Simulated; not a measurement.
# Br4Te2, r2SCAN: a self-consistent calculation at fixed positions

Program: an electronic-structure code (development build), plane waves with its own PAW datasets. The cell is a known structure type with other elements put in, at an estimated volume. It was generated, and needn't be a real material.

## Input

Lengths are in Å, energies in eV and positions fractional. Keys for the starting density, mixing and convergence are left out.

```yaml
crystal:
  lattice:
    - [0.0, 0.0, 6.04231]
    - [6.109357, 0.0, 0.0]
    - [3.054678, 5.66835, -3.021155]
  atoms:
    - { symbol: Br, position: [0.11171, 0.09529, 0.22342] }
    - { symbol: Br, position: [0.88829, 0.90471, 0.77658] }
    - { symbol: Br, position: [0.38829, 0.31871, 0.77658] }
    - { symbol: Br, position: [0.61171, 0.68129, 0.22342] }
    - { symbol: Te, position: [0.25, 0.0, 0.0] }
    - { symbol: Te, position: [0.75, 0.0, 0.0] }
kpoints:
  mp_grid: { grid: [4, 4, 3], shift: [0.0, 0.5, 0.5] }
magnetization:
  spin_polarized: false
scf:
  occupations: { method: fermi_dirac }
  lower_state_search: "off"
hamiltonian:
  pseudopotentials: { kind: paw }
  xc: r2scan
basis:
  ecutwfc: 500
```

## Result

- Free energy: -25146.7308 eV per cell, -4191.1218 eV per atom (its zero depends on the PAW datasets)
- Energy extrapolated to zero smearing: -25146.7098 eV per cell
- Valence electrons: 60
- k-points at the start of the run: 24
- Spin: not polarised

Electrons near each atom are the smooth valence density's integral over a sphere (radii in Å: Br 1.40, Te 1.40). The spheres may overlap, only waves up to 11 Å⁻¹ are summed, and the values aren't ionic charges.

| Atom | Electrons |
|---|---|
| Br 1 | 6.45 |
| Br 2 | 6.45 |
| Br 3 | 6.45 |
| Br 4 | 6.45 |
| Te 5 | 14.74 |
| Te 6 | 14.74 |

Long-wave Fourier components of the smooth valence density, as its integral over the cell times exp(-iG·r), in electrons:

| h k l | d, Å | Re | Im |
|---|---|---|---|
| 0 0 1 | 5.668 | 30.3 | 0.00 |
| 0 1 0 | 5.378 | 30.5 | 0.00 |
| 0 1 1 | 5.378 | 30.5 | 0.00 |
| 1 1 1 | 3.424 | -13.2 | 0.00 |
| 1 1 -1 | 3.424 | 13.2 | 0.00 |
| 1 -1 0 | 3.424 | 13.2 | 0.00 |
| 1 -1 -2 | 3.424 | -13.2 | 0.00 |
| 0 1 -1 | 3.214 | 17.8 | 0.00 |
| 0 1 2 | 3.214 | 17.8 | 0.00 |
| 0 2 1 | 3.055 | 8.91 | 0.00 |
| 2 0 -1 | 3.021 | -7.61 | 0.00 |
| 0 0 2 | 2.834 | 8.12 | 0.00 |
| 0 2 0 | 2.689 | 15.4 | 0.00 |
| 0 2 2 | 2.689 | 15.4 | 0.00 |

This state isn't known to be the ground state.
